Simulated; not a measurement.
# Rh2Sm2, PBE: a self-consistent calculation at fixed positions

Program: an electronic-structure code (development build), plane waves with its own PAW datasets. The cell matches entry 2310183 of the Crystallography Open Database, at 0.997 times its volume per atom.

## Input

Lengths are in Å, energies in eV and positions fractional. Keys for the starting density, mixing and convergence are left out.

```yaml
crystal:
  lattice:
    - [3.46016188, 0.0, 0.0]
    - [0.0, 3.46016188, 0.0]
    - [0.0, 0.0, 6.92032375]
  atoms:
    - { symbol: Rh, position: [0.0, 0.0, 0.0], spin: 1.0 }
    - { symbol: Rh, position: [0.0, 0.0, 0.5], spin: 1.0 }
    - { symbol: Sm, position: [0.5, 0.5, 0.25], spin: 5.0 }
    - { symbol: Sm, position: [0.5, 0.5, 0.75], spin: 5.0 }
kpoints:
  mp_grid: { grid: [5, 5, 3], shift: [0.0, 0.0, 0.5] }
magnetization:
  spin_polarized: true
scf:
  occupations: { method: gaussian, width: 0.0845 }
hamiltonian:
  pseudopotentials: { kind: paw }
  xc: pbe
basis:
  ecutwfc: 420
```

## Result

- Free energy: -29296.5601 eV per cell, -7324.1400 eV per atom (its zero depends on the PAW datasets)
- Energy extrapolated to zero smearing: -29296.5266 eV per cell
- Valence electrons: 66
- k-points at the start of the run: 38 (the crystal's symmetry wasn't imposed)
- Spin: collinear
- Total spin moment of the cell: about 10.7 μB

Electrons near each atom are the smooth valence density's integral over a sphere (radii in Å: Rh 1.40, Sm 1.40). The spheres may overlap, only waves up to 11 Å⁻¹ are summed, and the values aren't ionic charges. The spin moments are the program's own, from other spheres that don't overlap.

| Atom | Electrons | Spin moment, μB |
|---|---|---|
| Rh 1 | 16.22 | -0.25 |
| Rh 2 | 16.22 | -0.25 |
| Sm 3 | 13.87 | 5.41 |
| Sm 4 | 13.87 | 5.41 |

Long-wave Fourier components of the smooth valence density, as its integral over the cell times exp(-iG·r), in electrons:

| h k l | d, Å | Re | Im |
|---|---|---|---|
| 0 1 0 | 3.460 | 4.19 | 0.00 |
| 1 0 0 | 3.460 | 4.19 | 0.00 |
| 0 0 2 | 3.460 | 4.20 | 0.00 |
| 1 1 0 | 2.447 | 31.3 | 0.00 |
| 1 -1 0 | 2.447 | 31.3 | 0.00 |
| 0 1 2 | 2.447 | 31.4 | 0.00 |
| 0 1 -2 | 2.447 | 31.4 | 0.00 |
| 1 0 2 | 2.447 | 31.4 | 0.00 |
| 1 0 -2 | 2.447 | 31.4 | 0.00 |
| 1 1 2 | 1.998 | 2.94 | 0.00 |
| 1 1 -2 | 1.998 | 2.94 | 0.00 |
| 1 -1 2 | 1.998 | 2.94 | 0.00 |
| 1 -1 -2 | 1.998 | 2.94 | 0.00 |
| 0 2 0 | 1.730 | 17.9 | 0.00 |

This state isn't known to be the ground state. An open f shell has many self-consistent states, and a run often ends in a higher one.
